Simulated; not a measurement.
# As4Ge2Cd2, r2SCAN: a self-consistent calculation at fixed positions

Program: an electronic-structure code (development build), plane waves with its own PAW datasets. The cell is a known structure type with other elements put in, at an estimated volume. It was generated, and needn't be a real material.

## Input

Lengths are in Å, energies in eV and positions fractional. Keys for the starting density, mixing and convergence are left out.

```yaml
crystal:
  lattice:
    - [0.0, 6.000497, 0.0]
    - [6.000497, 0.0, 0.0]
    - [3.000248, 3.000248, -5.899959]
  atoms:
    - { symbol: As, position: [0.375, 0.389, 0.75] }
    - { symbol: As, position: [0.611, 0.125, 0.25] }
    - { symbol: As, position: [0.875, 0.861, 0.75] }
    - { symbol: As, position: [0.139, 0.625, 0.25] }
    - { symbol: Ge, position: [0.5, 0.5, 0.0] }
    - { symbol: Ge, position: [0.25, 0.75, 0.5] }
    - { symbol: Cd, position: [0.0, 0.0, 0.0] }
    - { symbol: Cd, position: [0.75, 0.25, 0.5] }
kpoints:
  mp_grid: { grid: [4, 4, 3], shift: [0.0, 0.0, 0.5] }
magnetization:
  spin_polarized: false
scf:
  occupations: { method: fermi_dirac, width: 0.1466 }
  lower_state_search: "off"
hamiltonian:
  pseudopotentials: { kind: paw }
  xc: r2scan
basis:
  ecutwfc: 500
```

## Result

- Free energy: -44601.4792 eV per cell, -5575.1849 eV per atom (its zero depends on the PAW datasets)
- Energy extrapolated to zero smearing: -44601.4702 eV per cell
- Valence electrons: 128
- k-points at the start of the run: 17
- Spin: not polarised

Electrons near each atom are the smooth valence density's integral over a sphere (radii in Å: As 1.40, Ge 1.40, Cd 1.40). The spheres may overlap, only waves up to 11 Å⁻¹ are summed, and the values aren't ionic charges.

| Atom | Electrons |
|---|---|
| As 1 | 14.13 |
| As 2 | 14.13 |
| As 3 | 14.13 |
| As 4 | 14.13 |
| Ge 5 | 12.89 |
| Ge 6 | 12.89 |
| Cd 7 | 18.85 |
| Cd 8 | 18.85 |

Long-wave Fourier components of the smooth valence density, as its integral over the cell times exp(-iG·r), in electrons:

| h k l | d, Å | Re | Im |
|---|---|---|---|
| 0 1 1 | 5.349 | 3.64 | 3.64 |
| 1 0 1 | 5.349 | 3.64 | -3.64 |
| 0 1 0 | 5.349 | 3.64 | -3.64 |
| 1 0 0 | 5.349 | 3.64 | 3.64 |
| 1 1 2 | 3.445 | 49.9 | -43.6 |
| 1 1 0 | 3.445 | 49.9 | 43.6 |
| 1 -1 1 | 3.445 | 49.9 | 43.6 |
| 1 -1 -1 | 3.445 | 49.9 | -43.6 |
| 0 1 2 | 3.290 | 5.56 | -5.56 |
| 1 0 2 | 3.290 | 5.56 | 5.56 |
| 0 1 -1 | 3.290 | 5.56 | 5.56 |
| 1 0 -1 | 3.290 | 5.56 | -5.56 |
| 0 2 1 | 3.000 | 6.24 | 0.00 |
| 2 0 1 | 3.000 | 6.24 | 0.00 |

This state isn't known to be the ground state.
